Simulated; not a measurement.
# BaF2, r2SCAN: a self-consistent calculation at fixed positions

Program: an electronic-structure code (development build), plane waves with its own PAW datasets. The cell matches entry 9009004 of the Crystallography Open Database, at 1.039 times its volume per atom.

## Input

Lengths are in Å, energies in eV and positions fractional. Keys for the starting density, mixing and convergence are left out.

```yaml
crystal:
  lattice:
    - [0.0, 3.140227, 3.140227]
    - [3.140227, 0.0, 3.140227]
    - [3.140227, 3.140227, 0.0]
  atoms:
    - { symbol: Ba, position: [0.0, 0.0, 0.0] }
    - { symbol: F, position: [0.25, 0.25, 0.25] }
    - { symbol: F, position: [0.75, 0.75, 0.75] }
kpoints:
  mp_grid: { grid: [5, 5, 5], shift: [0.0, 0.0, 0.0] }
magnetization:
  spin_polarized: false
scf:
  occupations: { method: fermi_dirac }
  lower_state_search: "off"
hamiltonian:
  pseudopotentials: { kind: paw }
  xc: r2scan
basis:
  ecutwfc: 500
```

## Result

- Free energy: -7590.7032 eV per cell, -2530.2344 eV per atom (its zero depends on the PAW datasets)
- Energy extrapolated to zero smearing: -7590.7032 eV per cell
- Valence electrons: 24
- k-points at the start of the run: 10
- Spin: not polarised

Electrons near each atom are the smooth valence density's integral over a sphere (radii in Å: Ba 1.40, F 0.96). The spheres may overlap, only waves up to 11 Å⁻¹ are summed, and the values aren't ionic charges.

| Atom | Electrons |
|---|---|
| Ba 1 | 7.33 |
| F 2 | 6.73 |
| F 3 | 6.73 |

Long-wave Fourier components of the smooth valence density, as its integral over the cell times exp(-iG·r), in electrons:

| h k l | d, Å | Re | Im |
|---|---|---|---|
| 0 0 1 | 3.626 | 4.67 | 0.00 |
| 0 1 0 | 3.626 | 4.67 | 0.00 |
| 1 0 0 | 3.626 | 4.67 | 0.00 |
| 1 1 1 | 3.626 | 4.67 | 0.00 |
| 0 1 1 | 3.140 | -7.72 | 0.00 |
| 1 0 1 | 3.140 | -7.72 | 0.00 |
| 1 1 0 | 3.140 | -7.72 | 0.00 |
| 0 1 -1 | 2.220 | 10.5 | 0.00 |
| 1 0 -1 | 2.220 | 10.5 | 0.00 |
| 1 1 2 | 2.220 | 10.5 | 0.00 |
| 1 2 1 | 2.220 | 10.5 | 0.00 |
| 1 -1 0 | 2.220 | 10.5 | 0.00 |
| 2 1 1 | 2.220 | 10.5 | 0.00 |
| 1 1 -1 | 1.894 | 0.69 | 0.00 |

This state isn't known to be the ground state.
